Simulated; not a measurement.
# Fe8F4, r2SCAN: a self-consistent calculation at fixed positions

Program: an electronic-structure code (development build), plane waves with its own PAW datasets. The cell is a crystal's, with a point defect. It was generated, and needn't be a real material.

## Input

Lengths are in Å, energies in eV and positions fractional. Keys for the starting density, mixing and convergence are left out.

```yaml
crystal:
  lattice:
    - [-3.311798, 0.100623, 2.997855]
    - [3.389276, 0.000315, 3.075332]
    - [-0.100308, 6.219763, 0.100939]
  atoms:
    - { symbol: Fe, position: [0.99675, 0.227926, 0.62573] }
    - { symbol: Fe, position: [0.51542, 0.755024, 0.122535] }
    - { symbol: Fe, position: [0.230281, 0.48357, 0.872132] }
    - { symbol: Fe, position: [0.762761, 0.001778, 0.369911] }
    - { symbol: Fe, position: [0.260893, 0.986774, 0.370071] }
    - { symbol: Fe, position: [0.755486, 0.499072, 0.885894] }
    - { symbol: Fe, position: [0.993033, 0.737342, 0.605172] }
    - { symbol: F, position: [0.511762, 0.231415, 0.139808] }
    - { symbol: F, position: [0.998006, 0.018463, 0.995737] }
    - { symbol: F, position: [0.498815, 0.50672, 0.497057] }
    - { symbol: Fe, position: [0.9843, 0.479551, 0.246175] }
    - { symbol: F, position: [0.474363, 0.000621, 0.75534] }
kpoints:
  mp_grid: { grid: [4, 4, 3], shift: [0.5, 0.0, 0.0] }
magnetization:
  spin_polarized: false
scf:
  occupations: { method: fermi_dirac }
  lower_state_search: "off"
hamiltonian:
  pseudopotentials: { kind: paw }
  xc: r2scan
basis:
  ecutwfc: 500
```

## Result

- Free energy: -39103.7454 eV per cell, -3258.6454 eV per atom (its zero depends on the PAW datasets)
- Energy extrapolated to zero smearing: -39103.3625 eV per cell
- Valence electrons: 156
- k-points at the start of the run: 24
- Spin: not polarised

Electrons near each atom are the smooth valence density's integral over a sphere (radii in Å: Fe 1.40, F 0.96). The spheres may overlap, only waves up to 11 Å⁻¹ are summed, and the values aren't ionic charges.

| Atom | Electrons |
|---|---|
| Fe 1 | 16.31 |
| Fe 2 | 16.02 |
| Fe 3 | 16.08 |
| Fe 4 | 16.41 |
| Fe 5 | 16.40 |
| Fe 6 | 16.23 |
| Fe 7 | 16.37 |
| F 8 | 6.76 |
| F 9 | 6.66 |
| F 10 | 6.65 |
| Fe 11 | 15.62 |
| F 12 | 6.64 |

Long-wave Fourier components of the smooth valence density, as its integral over the cell times exp(-iG·r), in electrons:

| h k l | d, Å | Re | Im |
|---|---|---|---|
| 0 0 1 | 6.215 | -5.49 | -5.00 |
| 0 1 0 | 4.554 | -5.29 | 4.95 |
| 1 0 0 | 4.442 | 17.2 | 3.05 |
| 1 0 1 | 3.694 | -14.9 | 14.5 |
| 0 1 1 | 3.680 | -18.0 | -15.5 |
| 0 1 -1 | 3.667 | -29.1 | 18.8 |
| 1 0 -1 | 3.539 | -21.5 | -11.4 |
| 1 -1 0 | 3.349 | -7.42 | 6.99 |
| 0 0 2 | 3.107 | -4.10 | 6.89 |
| 1 1 0 | 3.035 | -8.70 | -10.5 |
| 1 -1 1 | 2.988 | 2.27 | 12.5 |
| 1 -1 -1 | 2.910 | -4.51 | -1.63 |
| 1 1 1 | 2.764 | -9.27 | -2.66 |
| 1 1 -1 | 2.692 | 0.01 | -10.5 |

This state isn't known to be the ground state.
